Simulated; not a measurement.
# ReO6MgSr2, PBE: a self-consistent calculation at fixed positions

Program: an electronic-structure code (development build), plane waves with its own PAW datasets. The cell matches entry 1532707 of the Crystallography Open Database, at 0.980 times its volume per atom.

## Input

Lengths are in Å, energies in eV and positions fractional. Keys for the starting density, mixing and convergence are left out.

```yaml
crystal:
  lattice:
    - [0.0, 5.534625, 0.0]
    - [5.534625, 0.0, 0.0]
    - [2.767312, 2.767312, -3.935873]
  atoms:
    - { symbol: Re, position: [0.0, 0.0, 0.0] }
    - { symbol: O, position: [0.2466, 0.2466, 0.0] }
    - { symbol: O, position: [0.2466, 0.7534, 0.0] }
    - { symbol: O, position: [0.7534, 0.7534, 0.0] }
    - { symbol: O, position: [0.7534, 0.2466, 0.0] }
    - { symbol: Mg, position: [0.5, 0.5, 0.0] }
    - { symbol: O, position: [0.2471, 0.2471, 0.5058] }
    - { symbol: O, position: [0.7529, 0.7529, 0.4942] }
    - { symbol: Sr, position: [0.75, 0.25, 0.5] }
    - { symbol: Sr, position: [0.25, 0.75, 0.5] }
kpoints:
  mp_grid: { grid: [4, 4, 5], shift: [0.5, 0.5, 0.5] }
magnetization:
  spin_polarized: false
scf:
  occupations: { method: fermi_dirac }
  lower_state_search: "off"
hamiltonian:
  pseudopotentials: { kind: paw }
  xc: pbe
basis:
  ecutwfc: 420
```

## Result

- Free energy: -23294.6439 eV per cell, -2329.4644 eV per atom (its zero depends on the PAW datasets)
- Energy extrapolated to zero smearing: -23294.5747 eV per cell
- Valence electrons: 81
- k-points at the start of the run: 26
- Spin: not polarised

Electrons near each atom are the smooth valence density's integral over a sphere (radii in Å: Re 1.40, O 0.95, Mg 1.40, Sr 1.40). The spheres may overlap, only waves up to 11 Å⁻¹ are summed, and the values aren't ionic charges.

| Atom | Electrons |
|---|---|
| Re 1 | 14.60 |
| O 2 | 5.75 |
| O 3 | 5.75 |
| O 4 | 5.75 |
| O 5 | 5.75 |
| Mg 6 | 10.29 |
| O 7 | 5.74 |
| O 8 | 5.74 |
| Sr 9 | 8.05 |
| Sr 10 | 8.05 |

Long-wave Fourier components of the smooth valence density, as the integral over the cell of the density times exp(-iG·r), in electrons:

| h k l | d, Å | Re | Im |
|---|---|---|---|
| 1 0 1 | 4.527 | 3.31 | 0.00 |
| 0 1 0 | 4.527 | 3.31 | 0.00 |
| 0 1 1 | 4.527 | 3.31 | 0.00 |
| 1 0 0 | 4.527 | 3.31 | 0.00 |
| 0 0 1 | 3.936 | 16.1 | 0.00 |
| 1 1 1 | 3.914 | 16.1 | 0.00 |
| 1 -1 0 | 3.914 | 16.1 | 0.00 |
| 1 1 2 | 2.775 | 14.1 | 0.00 |
| 1 1 0 | 2.775 | 14.1 | 0.00 |
| 1 -1 1 | 2.775 | 14.1 | 0.00 |
| 1 -1 -1 | 2.775 | 14.1 | 0.00 |
| 0 2 1 | 2.767 | 14.0 | 0.00 |
| 2 0 1 | 2.767 | 14.0 | 0.00 |
| 0 1 2 | 2.371 | -0.46 | 0.00 |

This state isn't known to be the ground state.
